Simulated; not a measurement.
# CF4Ba2Zn2S2O2, RPBE: a self-consistent calculation at fixed positions

Program: an electronic-structure code (development build), plane waves with its own PAW datasets. The cell is a stack of two films. It was generated, and needn't be a real material.

## Input

Lengths are in Å, energies in eV and positions fractional. Keys for the starting density, mixing and convergence are left out.

```yaml
crystal:
  lattice:
    - [6.31017, -0.195941, -0.089196]
    - [-0.123148, 4.294674, 0.174603]
    - [-0.116403, 0.362555, 8.857142]
  atoms:
    - { symbol: C, position: [0.295483, 0.275283, 0.185239] }
    - { symbol: F, position: [0.791272, 0.718722, 0.098015] }
    - { symbol: F, position: [0.469289, 0.375646, 0.088122] }
    - { symbol: F, position: [0.294878, 0.924712, 0.184916] }
    - { symbol: F, position: [0.126143, 0.383369, 0.090444] }
    - { symbol: Ba, position: [0.111404, 0.724212, 0.381817] }
    - { symbol: Ba, position: [0.615622, 0.223573, 0.745086] }
    - { symbol: Zn, position: [0.112386, 0.722909, 0.756578] }
    - { symbol: Zn, position: [0.614993, 0.227364, 0.371316] }
    - { symbol: S, position: [0.116936, 0.226285, 0.636605] }
    - { symbol: S, position: [0.608857, 0.720827, 0.492201] }
    - { symbol: O, position: [0.365941, 0.720389, 0.880205] }
    - { symbol: O, position: [0.864035, 0.724457, 0.882829] }
kpoints:
  mp_grid: { grid: [3, 4, 2], shift: [0.5, 0.0, 0.5] }
magnetization:
  spin_polarized: false
scf:
  occupations: { method: fermi_dirac }
  lower_state_search: "off"
hamiltonian:
  pseudopotentials: { kind: paw }
  xc: rpbe
basis:
  ecutwfc: 420
```

## Result

- Free energy: -25007.9536 eV per cell, -1923.6887 eV per atom (its zero depends on the PAW datasets)
- Energy extrapolated to zero smearing: -25007.8205 eV per cell
- Valence electrons: 100
- k-points at the start of the run: 12
- Spin: not polarised

Electrons near each atom are the smooth valence density's integral over a sphere (radii in Å: C 1.06, F 0.96, Ba 1.40, Zn 1.40, S 1.32, O 0.95). The spheres may overlap, only waves up to 11 Å⁻¹ are summed, and the values aren't ionic charges.

| Atom | Electrons |
|---|---|
| C 1 | 4.46 |
| F 2 | 6.52 |
| F 3 | 6.76 |
| F 4 | 6.80 |
| F 5 | 6.77 |
| Ba 6 | 7.48 |
| Ba 7 | 7.36 |
| Zn 8 | 11.67 |
| Zn 9 | 10.97 |
| S 10 | 5.37 |
| S 11 | 5.34 |
| O 12 | 5.46 |
| O 13 | 5.40 |

Long-wave Fourier components of the smooth valence density, as its integral over the cell times exp(-iG·r), in electrons:

| h k l | d, Å | Re | Im |
|---|---|---|---|
| 0 0 1 | 8.833 | 7.08 | -2.94 |
| 1 0 0 | 6.301 | -2.90 | -9.07 |
| 1 0 -1 | 5.188 | 3.15 | -16.3 |
| 1 0 1 | 5.073 | 1.20 | 4.14 |
| 0 0 2 | 4.417 | -9.72 | -0.89 |
| 0 1 0 | 4.278 | -7.39 | 8.18 |
| 0 1 1 | 3.978 | -19.9 | 6.51 |
| 0 1 -1 | 3.735 | 4.73 | 8.63 |
| 1 0 -2 | 3.658 | 5.48 | 14.2 |
| 1 -1 0 | 3.639 | -7.09 | -17.5 |
| 1 0 2 | 3.577 | -14.2 | 6.31 |
| 1 -1 -1 | 3.466 | 13.8 | 6.17 |
| 1 1 0 | 3.448 | 1.22 | 17.7 |
| 1 -1 1 | 3.272 | 6.64 | -4.31 |

This state isn't known to be the ground state.
